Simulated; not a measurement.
# ReRh2Br6, r2SCANh: a self-consistent calculation at fixed positions

Program: an electronic-structure code (development build), plane waves with its own PAW datasets. The cell is a known structure type with other elements put in, at an estimated volume. It was generated, and needn't be a real material.

## Input

Lengths are in Å, energies in eV and positions fractional. Keys for the starting density, mixing and convergence are left out.

```yaml
crystal:
  lattice:
    - [6.669571, 0.0, 0.0]
    - [-3.334786, 5.776024, 0.0]
    - [-3.334786, 1.925341, 5.65868]
  atoms:
    - { symbol: Re, position: [0.5, 0.5, 0.5001] }
    - { symbol: Rh, position: [0.7657, 0.2343, 0.297] }
    - { symbol: Rh, position: [0.2343, 0.7657, 0.703] }
    - { symbol: Br, position: [0.37217, 0.26833, 0.25641] }
    - { symbol: Br, position: [0.73167, 0.84743, 0.25641] }
    - { symbol: Br, position: [0.15257, 0.62783, 0.25641] }
    - { symbol: Br, position: [0.62783, 0.73167, 0.74359] }
    - { symbol: Br, position: [0.26833, 0.15257, 0.74359] }
    - { symbol: Br, position: [0.84743, 0.37217, 0.74359] }
kpoints:
  mp_grid: { grid: [2, 2, 2], shift: [0, 0, 0] }
magnetization:
  spin_polarized: false
scf:
  occupations: { method: fermi_dirac }
hamiltonian:
  pseudopotentials: { kind: paw }
  xc: r2scanh
basis:
  ecutwfc: 500
```

## Result

The hybrid ran on the mesh above. Its free energy and density were then corrected to a 4×4×3 mesh, by adding the change that an r2SCAN run showed between the two meshes.

- Free energy: -40461.1765 eV per cell, -4495.6863 eV per atom (its zero depends on the PAW datasets)
- Valence electrons: 91
- k-points at the start of the run: 8
- Spin: not polarised

Electrons near each atom are the smooth valence density's integral over a sphere (radii in Å: Re 1.40, Rh 1.40, Br 1.40). The spheres may overlap, only waves up to 11 Å⁻¹ are summed, and the values aren't ionic charges.

| Atom | Electrons |
|---|---|
| Re 1 | 14.02 |
| Rh 2 | 15.87 |
| Rh 3 | 15.87 |
| Br 4 | 6.22 |
| Br 5 | 6.22 |
| Br 6 | 6.22 |
| Br 7 | 6.22 |
| Br 8 | 6.22 |
| Br 9 | 6.22 |

Long-wave Fourier components of the smooth valence density, as its integral over the cell times exp(-iG·r), in electrons:

| h k l | d, Å | Re | Im |
|---|---|---|---|
| 0 0 1 | 5.659 | -22.2 | 0.01 |
| 0 1 0 | 5.468 | -11.8 | 0.00 |
| 1 -1 -1 | 5.468 | -11.9 | -0.01 |
| 1 0 0 | 5.468 | -11.8 | 0.00 |
| 0 1 1 | 4.775 | -10.5 | -0.01 |
| 1 -1 0 | 4.775 | -10.5 | 0.00 |
| 1 0 -1 | 4.775 | -10.5 | 0.01 |
| 0 1 -1 | 3.420 | 27.2 | 0.01 |
| 1 -1 -2 | 3.420 | 27.2 | 0.01 |
| 1 0 1 | 3.420 | 27.2 | -0.01 |
| 1 -2 -1 | 3.335 | 23.5 | 0.01 |
| 1 1 0 | 3.335 | 23.5 | 0.00 |
| 2 -1 -1 | 3.335 | 23.5 | 0.01 |
| 0 1 2 | 2.927 | 2.84 | 0.01 |

This state isn't known to be the ground state.
